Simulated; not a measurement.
# TaCoN2, PBE +U: a self-consistent calculation at fixed positions

Program: an electronic-structure code (development build), plane waves with its own PAW datasets. The cell is a known structure type with other elements put in, then strained and with its atoms displaced. It was generated, and needn't be a real material.

## Input

Lengths are in Å, energies in eV and positions fractional. Keys for the starting density, mixing and convergence are left out.

```yaml
crystal:
  lattice:
    - [3.124369, 0.009243, -0.004181]
    - [-1.554179, 2.699796, -0.0078]
    - [-0.013086, -1.824109, 5.796834]
  atoms:
    - { symbol: Ta, position: [0.46147, 0.007987, 0.506295] }
    - { symbol: Co, position: [0.046014, 0.012519, 0.031861] }
    - { symbol: "N", position: [0.098641, 0.244668, 0.350349] }
    - { symbol: "N", position: [0.858984, 0.7709, 0.619505] }
kpoints:
  mp_grid: { grid: [7, 7, 3], shift: [0.5, 0.0, 0.5] }
magnetization:
  spin_polarized: true
  magnetic_field: 2.25
scf:
  occupations: { method: fermi_dirac, width: 0.1248 }
hamiltonian:
  pseudopotentials: { kind: paw }
  xc: pbe
  hubbard:
    projectors: all-electron-ortho-atomic
    sites: [{ species: Co, l: d, u: 4.07, j: 0.43 }]
basis:
  ecutwfc: 420
```

## Result

- Free energy: -15824.2416 eV per cell, -3956.0604 eV per atom (its zero depends on the PAW datasets)
- Energy extrapolated to zero smearing: -15824.2342 eV per cell
- Valence electrons: 40
- k-points at the start of the run: 74
- Spin: collinear
- Total spin moment of the cell: about 2.0 μB

Electrons near each atom are the smooth valence density's integral over a sphere (radii in Å: Ta 1.40, Co 1.39, N 1.02). The spheres may overlap, only waves up to 11 Å⁻¹ are summed, and the values aren't ionic charges. The spin moments are the program's own, from other spheres that don't overlap.

| Atom | Electrons | Spin moment, μB |
|---|---|---|
| Ta 1 | 12.51 | -0.01 |
| Co 2 | 16.39 | 1.76 |
| N 3 | 5.28 | 0.02 |
| N 4 | 5.36 | 0.01 |

Eigenvalues of the Hubbard occupation matrices (spin up; spin down):

- Co 2 3d: 0.89 0.99 0.99 0.99 0.99; 0.04 0.05 0.77 0.98 0.98

Long-wave Fourier components of the smooth valence density, as its integral over the cell times exp(-iG·r), in electrons:

| h k l | d, Å | Re | Im |
|---|---|---|---|
| 0 0 1 | 5.790 | -1.35 | -3.28 |
| 0 0 2 | 2.895 | 16.8 | -5.54 |
| 1 0 0 | 2.677 | 10.4 | -4.12 |
| 0 1 -1 | 2.675 | 10.4 | 0.85 |
| 1 -1 0 | 2.666 | 10.7 | -3.20 |
| 1 0 -1 | 2.593 | 16.8 | 0.48 |
| 1 -1 1 | 2.578 | 15.8 | -3.19 |
| 0 1 0 | 2.577 | 17.3 | -1.18 |
| 0 1 -2 | 2.303 | 9.54 | 4.80 |
| 1 0 1 | 2.294 | 8.72 | -5.30 |
| 1 -1 -1 | 2.291 | 9.74 | 0.92 |
| 1 0 -2 | 2.144 | 2.58 | 0.10 |
| 1 -1 2 | 2.132 | 0.98 | -7.95 |
| 0 1 1 | 2.127 | 1.91 | -2.62 |

This state isn't known to be the ground state.
